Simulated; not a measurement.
# Tb2Cu2Sb4, PBE +U: a self-consistent calculation at fixed positions

Program: an electronic-structure code (development build), plane waves with its own PAW datasets. The cell matches entry 1526718 of the Crystallography Open Database, at 1.005 times its volume per atom.

## Input

Lengths are in Å, energies in eV and positions fractional. Keys for the starting density, mixing and convergence are left out.

```yaml
crystal:
  lattice:
    - [4.25925449, 0.0, 0.0]
    - [0.0, 4.25925449, 0.0]
    - [0.0, 0.0, 9.89479154]
  atoms:
    - { symbol: Tb, position: [0.25, 0.25, 0.7448], spin: 6.0 }
    - { symbol: Tb, position: [0.75, 0.75, 0.2552], spin: -6.0 }
    - { symbol: Cu, position: [0.75, 0.25, 0.0], spin: 1.0 }
    - { symbol: Cu, position: [0.25, 0.75, 0.0], spin: -1.0 }
    - { symbol: Sb, position: [0.75, 0.25, 0.5] }
    - { symbol: Sb, position: [0.25, 0.75, 0.5] }
    - { symbol: Sb, position: [0.25, 0.25, 0.1645] }
    - { symbol: Sb, position: [0.75, 0.75, 0.8355] }
kpoints:
  mp_grid: { grid: [4, 4, 2], shift: [0.5, 0.5, 0.5] }
magnetization:
  spin_polarized: true
scf:
  occupations: { method: fermi_dirac }
hamiltonian:
  pseudopotentials: { kind: paw }
  xc: pbe
  hubbard:
    projectors: all-electron-ortho-atomic
    sites: [{ species: Tb, l: f, u_eff: 4.28 }]
basis:
  ecutwfc: 420
```

## Result

- Free energy: -59079.9420 eV per cell, -7384.9928 eV per atom (its zero depends on the PAW datasets)
- Energy extrapolated to zero smearing: -59079.8829 eV per cell
- Valence electrons: 136
- k-points at the start of the run: 16 (the crystal's symmetry wasn't imposed)
- Spin: collinear
- Total spin moment of the cell: about 0.0 μB

Electrons near each atom are the smooth valence density's integral over a sphere (radii in Å: Tb 1.40, Cu 1.40, Sb 1.40). The spheres may overlap, only waves up to 11 Å⁻¹ are summed, and the values aren't ionic charges. The spin moments are the program's own, from other spheres that don't overlap.

| Atom | Electrons | Spin moment, μB |
|---|---|---|
| Tb 1 | 16.74 | 6.06 |
| Tb 2 | 16.74 | -6.06 |
| Cu 3 | 18.55 | 0.00 |
| Cu 4 | 18.55 | 0.00 |
| Sb 5 | 13.18 | 0.00 |
| Sb 6 | 13.18 | 0.00 |
| Sb 7 | 13.30 | 0.01 |
| Sb 8 | 13.30 | -0.01 |

Long-wave Fourier components of the smooth valence density, as its integral over the cell times exp(-iG·r), in electrons:

| h k l | d, Å | Re | Im |
|---|---|---|---|
| 0 0 1 | 9.895 | 22.0 | 0.00 |
| 0 0 2 | 4.947 | 16.1 | 0.00 |
| 0 1 1 | 3.912 | 8.81 | 0.00 |
| 0 1 -1 | 3.912 | -8.81 | 0.00 |
| 1 0 1 | 3.912 | 8.81 | 0.00 |
| 1 0 -1 | 3.912 | -8.81 | 0.00 |
| 0 0 3 | 3.298 | -5.40 | 0.00 |
| 0 1 2 | 3.228 | -18.2 | 0.00 |
| 0 1 -2 | 3.228 | 18.2 | 0.00 |
| 1 0 2 | 3.228 | -18.2 | 0.00 |
| 1 0 -2 | 3.228 | 18.2 | 0.00 |
| 1 1 0 | 3.012 | 6.29 | 0.00 |
| 1 -1 0 | 3.012 | -6.29 | 0.00 |
| 1 1 1 | 2.881 | 3.36 | 0.00 |

This state isn't known to be the ground state. An open f shell has many self-consistent states, and a run often ends in a higher one.
